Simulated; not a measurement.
# Cu4H4, PBE: a self-consistent calculation at fixed positions

Program: an electronic-structure code (development build), plane waves with its own PAW datasets. The cell is strained, with displaced atoms. It was generated, and needn't be a real material.

## Input

Lengths are in Å, energies in eV and positions fractional. Keys for the starting density, mixing and convergence are left out.

```yaml
crystal:
  lattice:
    - [4.297088, 2.455225, 0.054753]
    - [-1.454602, 2.493745, -0.057052]
    - [0.089158, -0.053592, 4.813105]
  atoms:
    - { symbol: Cu, position: [0.170492, 0.48351, 0.986426], spin: 1, spin_axis: [-0.43786, 0.84944, 0.29449] }
    - { symbol: Cu, position: [0.674655, 0.01274, 0.001707], spin: 1, spin_axis: [-0.68256, 0.58572, 0.43708] }
    - { symbol: Cu, position: [0.319869, 0.993055, 0.512332], spin: 1, spin_axis: [-0.98553, 0.12014, 0.11956] }
    - { symbol: Cu, position: [0.819601, 0.513941, 0.517133], spin: 1, spin_axis: [-0.56522, -0.18021, 0.80501] }
    - { symbol: H, position: [0.165471, 0.508193, 0.381653] }
    - { symbol: H, position: [0.671803, 0.008336, 0.37054] }
    - { symbol: H, position: [0.329983, 0.003556, 0.883749] }
    - { symbol: H, position: [0.824693, 0.486163, 0.882983] }
kpoints:
  mp_grid: { grid: [4, 6, 4], shift: [0.5, 0.5, 0.5] }
magnetization:
  noncollinear: true
  spin_orbit: false
scf:
  occupations: { method: fermi_dirac }
hamiltonian:
  pseudopotentials: { kind: paw }
  xc: pbe
basis:
  ecutwfc: 420
```

## Result

- Free energy: -26562.9412 eV per cell, -3320.3676 eV per atom (its zero depends on the PAW datasets)
- Energy extrapolated to zero smearing: -26562.9405 eV per cell
- Valence electrons: 80
- k-points at the start of the run: 96
- Spin: spinor wavefunctions, with every site's spin moment under 0.01 μB

Electrons near each atom are the smooth valence density's integral over a sphere (radii in Å: Cu 1.40, H 0.66). The spheres may overlap, only waves up to 11 Å⁻¹ are summed, and the values aren't ionic charges.

| Atom | Electrons |
|---|---|
| Cu 1 | 18.54 |
| Cu 2 | 18.55 |
| Cu 3 | 18.51 |
| Cu 4 | 18.51 |
| H 5 | 0.69 |
| H 6 | 0.70 |
| H 7 | 0.72 |
| H 8 | 0.72 |

Long-wave Fourier components of the smooth valence density, as the integral over the cell of the density times exp(-iG·r), in electrons:

| h k l | d, Å | Re | Im |
|---|---|---|---|
| 1 0 0 | 4.948 | 0.38 | 0.25 |
| 0 0 1 | 4.809 | 0.13 | 4.34 |
| 1 0 1 | 3.486 | 1.24 | 1.19 |
| 1 0 -1 | 3.413 | -0.60 | -0.59 |
| 0 1 0 | 2.885 | 0.07 | -0.83 |
| 0 1 -1 | 2.517 | 0.05 | -2.55 |
| 1 -1 0 | 2.502 | -23.9 | -0.71 |
| 1 1 0 | 2.483 | -25.2 | -0.54 |
| 2 0 0 | 2.474 | -32.9 | -1.55 |
| 0 1 1 | 2.433 | 0.02 | -5.83 |
| 0 0 2 | 2.405 | 51.2 | -0.65 |
| 1 -1 1 | 2.260 | 1.14 | 42.1 |
| 1 1 -1 | 2.227 | -3.34 | 43.6 |
| 2 0 1 | 2.219 | -0.31 | -39.8 |

This state isn't known to be the ground state.
